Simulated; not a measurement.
# O2S2La2Cu2, r2SCAN: a self-consistent calculation at fixed positions

Program: an electronic-structure code (development build), plane waves with its own PAW datasets. The cell is strained, with displaced atoms. It was generated, and needn't be a real material.

## Input

Lengths are in Å, energies in eV and positions fractional. Keys for the starting density, mixing and convergence are left out.

```yaml
crystal:
  lattice:
    - [4.050216, 0.000183, -0.005522]
    - [0.000183, 4.053653, -0.003539]
    - [-0.01177, -0.007544, 8.62898]
  atoms:
    - { symbol: O, position: [0.262083, 0.743121, 0.998855] }
    - { symbol: O, position: [0.748897, 0.248839, 0.999816] }
    - { symbol: S, position: [0.250916, 0.26321, 0.66037] }
    - { symbol: S, position: [0.754584, 0.748463, 0.33732] }
    - { symbol: La, position: [0.2503, 0.248182, 0.142941] }
    - { symbol: La, position: [0.755212, 0.755455, 0.851766] }
    - { symbol: Cu, position: [0.25435, 0.750842, 0.495261] }
    - { symbol: Cu, position: [0.739531, 0.267242, 0.499124] }
kpoints:
  mp_grid: { grid: [5, 5, 2], shift: [0.0, 0.5, 0.0] }
magnetization:
  spin_polarized: false
scf:
  occupations: { method: gaussian, width: 0.0201 }
  lower_state_search: "off"
hamiltonian:
  pseudopotentials: { kind: paw }
  xc: r2scan
basis:
  ecutwfc: 500
```

## Result

- Free energy: -28753.4392 eV per cell, -3594.1799 eV per atom (its zero depends on the PAW datasets)
- Energy extrapolated to zero smearing: -28753.4392 eV per cell
- Valence electrons: 84
- k-points at the start of the run: 26
- Spin: not polarised

Electrons near each atom are the smooth valence density's integral over a sphere (radii in Å: O 0.95, S 1.32, La 1.40, Cu 1.40). The spheres may overlap, only waves up to 11 Å⁻¹ are summed, and the values aren't ionic charges.

| Atom | Electrons |
|---|---|
| O 1 | 5.74 |
| O 2 | 5.74 |
| S 3 | 5.40 |
| S 4 | 5.40 |
| La 5 | 8.26 |
| La 6 | 8.24 |
| Cu 7 | 18.47 |
| Cu 8 | 18.47 |

Long-wave Fourier components of the smooth valence density, as the integral over the cell of the density times exp(-iG·r), in electrons:

| h k l | d, Å | Re | Im |
|---|---|---|---|
| 0 0 1 | 8.629 | -19.0 | -0.45 |
| 0 0 2 | 4.314 | 36.9 | 1.09 |
| 0 1 0 | 4.054 | -1.96 | 0.09 |
| 1 0 0 | 4.050 | -1.68 | -0.03 |
| 0 1 -1 | 3.671 | 3.88 | -0.08 |
| 1 0 -1 | 3.670 | 3.92 | -0.12 |
| 0 1 1 | 3.667 | -0.35 | -0.32 |
| 1 0 1 | 3.663 | -1.70 | 0.00 |
| 1 0 -2 | 2.957 | 9.63 | -0.47 |
| 0 1 -2 | 2.957 | 11.3 | -0.50 |
| 0 1 2 | 2.952 | -14.5 | -0.02 |
| 1 0 2 | 2.949 | -13.2 | -0.13 |
| 0 0 3 | 2.876 | -21.7 | -1.65 |
| 1 1 0 | 2.865 | 25.2 | -0.68 |

This state isn't known to be the ground state.
